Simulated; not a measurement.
# Ga3Ta, LDA with spin-orbit coupling: a self-consistent calculation at fixed positions

Program: an electronic-structure code (development build), plane waves with its own PAW datasets. The cell is a crystal's, with a point defect. It was generated, and needn't be a real material.

## Input

Lengths are in Å, energies in eV and positions fractional. Keys for the starting density, mixing and convergence are left out.

```yaml
crystal:
  lattice:
    - [-0.034499, 3.868247, -0.022065]
    - [3.817941, -0.034499, -0.029566]
    - [1.925946, 1.942417, -4.429291]
  atoms:
    - { symbol: Ga, position: [0.99277, 0.001698, 0.964107] }
    - { symbol: Ta, position: [0.461374, 0.503419, 0.98413] }
    - { symbol: Ga, position: [0.254131, 0.776697, 0.529349] }
    - { symbol: Ga, position: [0.775938, 0.301876, 0.468953] }
kpoints:
  mp_grid: { grid: [5, 5, 4], shift: [0.0, 0.5, 0.0] }
magnetization:
  noncollinear: true
  spin_orbit: true
scf:
  occupations: { method: fermi_dirac }
hamiltonian:
  pseudopotentials: { kind: paw_fr }
  xc: lda
basis:
  ecutwfc: 420
```

## Result

- Free energy: -20825.9288 eV per cell, -5206.4822 eV per atom (its zero depends on the PAW datasets)
- Energy extrapolated to zero smearing: -20825.9106 eV per cell
- Valence electrons: 52
- k-points at the start of the run: 51
- Spin: spinor wavefunctions, with every site's spin moment under 0.01 μB

Electrons near each atom are the smooth valence density's integral over a sphere (radii in Å: Ga 1.40, Ta 1.40). The spheres may overlap, only waves up to 11 Å⁻¹ are summed, and the values aren't ionic charges.

| Atom | Electrons |
|---|---|
| Ga 1 | 12.32 |
| Ta 2 | 11.24 |
| Ga 3 | 12.25 |
| Ga 4 | 12.19 |

Long-wave Fourier components of the smooth valence density, as its integral over the cell times exp(-iG·r), in electrons:

| h k l | d, Å | Re | Im |
|---|---|---|---|
| 0 0 1 | 4.403 | -1.45 | 3.21 |
| 1 0 1 | 3.557 | 4.51 | -0.27 |
| 1 0 0 | 3.526 | 3.61 | -1.59 |
| 0 1 1 | 3.522 | -0.27 | 1.99 |
| 0 1 0 | 3.482 | 0.59 | 0.45 |
| 1 -1 0 | 2.742 | -2.79 | -0.58 |
| 1 1 1 | 2.692 | -2.45 | 9.68 |
| 1 0 2 | 2.351 | -2.01 | 2.18 |
| 0 1 2 | 2.345 | 7.11 | 1.45 |
| 1 -1 -1 | 2.330 | 27.2 | 1.67 |
| 1 0 -1 | 2.325 | -0.73 | -1.62 |
| 1 -1 1 | 2.324 | 26.6 | 6.16 |
| 1 1 2 | 2.317 | 25.1 | 0.55 |
| 0 1 -1 | 2.309 | 7.13 | -2.27 |

This state isn't known to be the ground state.
